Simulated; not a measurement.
# S2TbRb, PBE: a self-consistent calculation at fixed positions

Program: an electronic-structure code (development build), plane waves with its own PAW datasets. The cell is a known structure type with other elements put in, then strained and with its atoms displaced. It was generated, and needn't be a real material.

## Input

Lengths are in Å, energies in eV and positions fractional. Keys for the starting density, mixing and convergence are left out.

```yaml
crystal:
  lattice:
    - [2.064962, 3.371589, 0.079127]
    - [-2.146267, 3.41853, -0.027204]
    - [0.225592, -2.207412, 7.582141]
  atoms:
    - { symbol: S, position: [0.194918, 0.222182, 0.700383] }
    - { symbol: S, position: [0.757602, 0.713216, 0.269733] }
    - { symbol: Tb, position: [0.441727, 0.545524, 0.512986] }
    - { symbol: Rb, position: [0.059738, 0.973703, 0.008919] }
kpoints:
  mp_grid: { grid: [5, 5, 3], shift: [0.0, 0.0, 0.0] }
magnetization:
  spin_polarized: false
scf:
  occupations: { method: fermi_dirac }
hamiltonian:
  pseudopotentials: { kind: paw }
  xc: pbe
basis:
  ecutwfc: 420
```

## Result

- Free energy: -15016.4861 eV per cell, -3754.1215 eV per atom (its zero depends on the PAW datasets)
- Energy extrapolated to zero smearing: -15016.0677 eV per cell
- Valence electrons: 40
- k-points at the start of the run: 38
- Spin: not polarised

Electrons near each atom are the smooth valence density's integral over a sphere (radii in Å: S 1.32, Tb 1.40, Rb 1.40). The spheres may overlap, only waves up to 11 Å⁻¹ are summed, and the values aren't ionic charges.

| Atom | Electrons |
|---|---|
| S 1 | 5.39 |
| S 2 | 5.29 |
| Tb 3 | 16.78 |
| Rb 4 | 7.52 |

Long-wave Fourier components of the smooth valence density, as its integral over the cell times exp(-iG·r), in electrons:

| h k l | d, Å | Re | Im |
|---|---|---|---|
| 0 0 1 | 7.591 | -11.7 | 0.70 |
| 0 0 2 | 3.796 | 12.0 | -4.06 |
| 0 1 0 | 3.550 | -7.63 | 4.46 |
| 1 0 0 | 3.524 | -6.05 | -6.30 |
| 0 1 -1 | 3.481 | 10.9 | -2.25 |
| 1 1 -1 | 3.349 | -7.31 | -2.64 |
| 1 0 -1 | 3.330 | 9.43 | 3.59 |
| 1 1 0 | 3.267 | 11.2 | -2.09 |
| 1 0 1 | 3.077 | 20.3 | 2.77 |
| 0 1 1 | 3.003 | 20.1 | -2.12 |
| 1 1 -2 | 2.895 | 19.7 | 3.10 |
| 0 1 -2 | 2.882 | -5.12 | 2.53 |
| 1 1 1 | 2.743 | -5.72 | -0.20 |
| 1 0 -2 | 2.727 | -4.67 | -6.46 |

This state isn't known to be the ground state.
